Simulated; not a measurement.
# Zn18O17, PBE: a self-consistent calculation at fixed positions

Program: an electronic-structure code (development build), plane waves with its own PAW datasets. The cell is a crystal's, with a point defect. It was generated, and needn't be a real material.

## Input

Lengths are in Å, energies in eV and positions fractional. Keys for the starting density, mixing and convergence are left out.

```yaml
crystal:
  lattice:
    - [9.83404203, 0.0, 0.0]
    - [-4.91702102, 8.51653022, 0.0]
    - [0.0, 0.0, 5.29399263]
  atoms:
    - { symbol: Zn, position: [0.111111111, 0.888888889, 0.0] }
    - { symbol: Zn, position: [0.111111111, 0.222222222, 0.0] }
    - { symbol: Zn, position: [0.111111111, 0.555555556, 0.0], spin: 0.25 }
    - { symbol: Zn, position: [0.444444444, 0.888888889, 0.0] }
    - { symbol: Zn, position: [0.444444444, 0.222222222, 0.0] }
    - { symbol: Zn, position: [0.444444444, 0.555555556, 0.0] }
    - { symbol: Zn, position: [0.777777778, 0.888888889, 0.0] }
    - { symbol: Zn, position: [0.777777778, 0.222222222, 0.0], spin: 0.25 }
    - { symbol: Zn, position: [0.777777778, 0.555555556, 0.0], spin: 0.25 }
    - { symbol: Zn, position: [0.222222222, 0.777777778, 0.5] }
    - { symbol: Zn, position: [0.222222222, 0.111111111, 0.5] }
    - { symbol: Zn, position: [0.222222222, 0.444444444, 0.5] }
    - { symbol: Zn, position: [0.555555556, 0.777777778, 0.5] }
    - { symbol: Zn, position: [0.555555556, 0.111111111, 0.5] }
    - { symbol: Zn, position: [0.555555556, 0.444444444, 0.5] }
    - { symbol: Zn, position: [0.888888889, 0.777777778, 0.5] }
    - { symbol: Zn, position: [0.888888889, 0.111111111, 0.5] }
    - { symbol: Zn, position: [0.888888889, 0.444444444, 0.5], spin: 0.25 }
    - { symbol: O, position: [0.111111111, 0.888888889, 0.379] }
    - { symbol: O, position: [0.111111111, 0.222222222, 0.379] }
    - { symbol: O, position: [0.111111111, 0.555555556, 0.379] }
    - { symbol: O, position: [0.444444444, 0.888888889, 0.379] }
    - { symbol: O, position: [0.444444444, 0.222222222, 0.379] }
    - { symbol: O, position: [0.444444444, 0.555555556, 0.379] }
    - { symbol: O, position: [0.777777778, 0.888888889, 0.379] }
    - { symbol: O, position: [0.777777778, 0.222222222, 0.379] }
    - { symbol: O, position: [0.777777778, 0.555555556, 0.379] }
    - { symbol: O, position: [0.222222222, 0.777777778, 0.879] }
    - { symbol: O, position: [0.222222222, 0.111111111, 0.879] }
    - { symbol: O, position: [0.222222222, 0.444444444, 0.879] }
    - { symbol: O, position: [0.555555556, 0.777777778, 0.879] }
    - { symbol: O, position: [0.555555556, 0.111111111, 0.879] }
    - { symbol: O, position: [0.555555556, 0.444444444, 0.879] }
    - { symbol: O, position: [0.888888889, 0.777777778, 0.879] }
    - { symbol: O, position: [0.888888889, 0.111111111, 0.879] }
kpoints:
  mp_grid: { grid: [2, 2, 4], shift: [0.0, 0.0, 0.0] }
magnetization:
  spin_polarized: true
scf:
  occupations: { method: fermi_dirac }
hamiltonian:
  pseudopotentials: { kind: paw }
  xc: pbe
basis:
  ecutwfc: 420
total_charge: 1
```

## Result

- Free energy: -69401.6332 eV per cell, -1982.9038 eV per atom (its zero depends on the PAW datasets)
- Energy extrapolated to zero smearing: -69401.5726 eV per cell
- Valence electrons: 317
- k-points at the start of the run: 6
- Spin: collinear, with every site's spin moment under 0.01 μB

Electrons near each atom are the smooth valence density's integral over a sphere (radii in Å: Zn 1.40, O 0.95). The spheres may overlap, only waves up to 11 Å⁻¹ are summed, and the values aren't ionic charges.

| Atom | Electrons |
|---|---|
| Zn 1 | 11.66 |
| Zn 2 | 11.66 |
| Zn 3 | 11.41 |
| Zn 4 | 11.65 |
| Zn 5 | 11.66 |
| Zn 6 | 11.65 |
| Zn 7 | 11.65 |
| Zn 8 | 11.41 |
| Zn 9 | 11.41 |
| Zn 10 | 11.66 |
| Zn 11 | 11.66 |
| Zn 12 | 11.66 |
| Zn 13 | 11.66 |
| Zn 14 | 11.66 |
| Zn 15 | 11.66 |
| Zn 16 | 11.66 |
| Zn 17 | 11.66 |
| Zn 18 | 11.42 |
| O 19 | 5.68 |
| O 20 | 5.68 |
| O 21 | 5.67 |
| O 22 | 5.68 |
| O 23 | 5.68 |
| O 24 | 5.68 |
| O 25 | 5.68 |
| O 26 | 5.67 |
| O 27 | 5.67 |
| O 28 | 5.68 |
| O 29 | 5.68 |
| O 30 | 5.68 |
| O 31 | 5.68 |
| O 32 | 5.68 |
| O 33 | 5.68 |
| O 34 | 5.68 |
| O 35 | 5.68 |

Long-wave Fourier components of the smooth valence density, as its integral over the cell times exp(-iG·r), in electrons:

| h k l | d, Å | Re | Im |
|---|---|---|---|
| 0 1 0 | 8.517 | 5.59 | 2.01 |
| 1 0 0 | 8.517 | -4.54 | -3.83 |
| 1 -1 0 | 8.517 | 5.59 | 2.01 |
| 0 0 1 | 5.294 | -4.12 | -3.85 |
| 1 1 0 | 4.917 | 2.73 | 4.72 |
| 1 -2 0 | 4.917 | -5.45 | 0.00 |
| 2 -1 0 | 4.917 | 2.73 | 4.72 |
| 0 1 1 | 4.496 | 2.37 | 4.75 |
| 0 1 -1 | 4.496 | 4.90 | -2.12 |
| 1 0 1 | 4.496 | -0.61 | -5.31 |
| 1 0 -1 | 4.496 | -5.30 | 0.33 |
| 1 -1 1 | 4.496 | 2.37 | 4.75 |
| 1 -1 -1 | 4.496 | 4.90 | -2.12 |
| 0 2 0 | 4.258 | -4.16 | -3.32 |

This state isn't known to be the ground state.
